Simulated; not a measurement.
# O9In4P2S, r2SCAN: a self-consistent calculation at fixed positions

Program: an electronic-structure code (development build), plane waves with its own PAW datasets. The cell is a crystal's, with a point defect. It was generated, and needn't be a real material.

## Input

Lengths are in Å, energies in eV and positions fractional. Keys for the starting density, mixing and convergence are left out.

```yaml
crystal:
  lattice:
    - [5.493471, -0.015146, -0.022024]
    - [-0.685982, 6.554078, -0.061159]
    - [-2.369381, -2.452341, 6.343522]
  atoms:
    - { symbol: O, position: [0.057501, 0.938416, 0.218474] }
    - { symbol: O, position: [0.944282, 0.066937, 0.776724] }
    - { symbol: O, position: [0.246211, 0.514493, 0.964901] }
    - { symbol: O, position: [0.758347, 0.49132, 0.038886] }
    - { symbol: In, position: [0.166261, 0.633019, 0.271253] }
    - { symbol: In, position: [0.834801, 0.371244, 0.73073] }
    - { symbol: O, position: [0.92005, 0.270241, 0.436697] }
    - { symbol: O, position: [0.07945, 0.733651, 0.566468] }
    - { symbol: P, position: [0.168055, 0.184768, 0.396066] }
    - { symbol: P, position: [0.835286, 0.823261, 0.605593] }
    - { symbol: O, position: [0.294316, 0.323744, 0.286902] }
    - { symbol: O, position: [0.70599, 0.675051, 0.713478] }
    - { symbol: S, position: [0.406138, 0.196217, 0.612849] }
    - { symbol: O, position: [0.601918, 0.805779, 0.390527] }
    - { symbol: In, position: [0.564674, 0.784694, 0.007743] }
    - { symbol: In, position: [0.434545, 0.209592, 0.984308] }
kpoints:
  mp_grid: { grid: [4, 3, 3], shift: [0.0, 0.5, 0.5] }
magnetization:
  spin_polarized: false
scf:
  occupations: { method: gaussian, width: 0.0159 }
  lower_state_search: "off"
hamiltonian:
  pseudopotentials: { kind: paw }
  xc: r2scan
basis:
  ecutwfc: 500
```

## Result

- Free energy: -29990.8184 eV per cell, -1874.4261 eV per atom (its zero depends on the PAW datasets)
- Energy extrapolated to zero smearing: -29990.8184 eV per cell
- Valence electrons: 122
- k-points at the start of the run: 19
- Spin: not polarised

Electrons near each atom are the smooth valence density's integral over a sphere (radii in Å: O 0.95, In 1.40, P 1.39, S 1.32). The spheres may overlap, only waves up to 11 Å⁻¹ are summed, and the values aren't ionic charges.

| Atom | Electrons |
|---|---|
| O 1 | 5.82 |
| O 2 | 5.86 |
| O 3 | 5.65 |
| O 4 | 5.65 |
| In 5 | 11.28 |
| In 6 | 11.53 |
| O 7 | 5.82 |
| O 8 | 5.82 |
| P 9 | 8.50 |
| P 10 | 8.28 |
| O 11 | 5.83 |
| O 12 | 5.80 |
| S 13 | 6.28 |
| O 14 | 5.81 |
| In 15 | 11.18 |
| In 16 | 11.23 |

Long-wave Fourier components of the smooth valence density, as its integral over the cell times exp(-iG·r), in electrons:

| h k l | d, Å | Re | Im |
|---|---|---|---|
| 0 0 1 | 6.310 | 5.38 | 0.19 |
| 0 1 0 | 6.085 | -10.4 | 0.85 |
| 0 1 -1 | 5.521 | -14.1 | -0.12 |
| 1 0 0 | 5.038 | 3.86 | 0.57 |
| 1 0 -1 | 4.987 | 3.62 | -0.71 |
| 1 -1 0 | 4.424 | 3.37 | 0.82 |
| 1 1 -1 | 3.978 | -14.9 | -0.35 |
| 1 -1 -1 | 3.747 | -3.59 | -0.83 |
| 0 1 1 | 3.741 | 3.66 | -0.90 |
| 1 -1 1 | 3.509 | 9.29 | -1.56 |
| 1 1 0 | 3.498 | -7.86 | -1.22 |
| 0 1 -2 | 3.355 | -5.18 | -0.02 |
| 1 0 1 | 3.355 | -38.3 | -0.27 |
| 1 0 -2 | 3.311 | -30.0 | 2.46 |

This state isn't known to be the ground state.
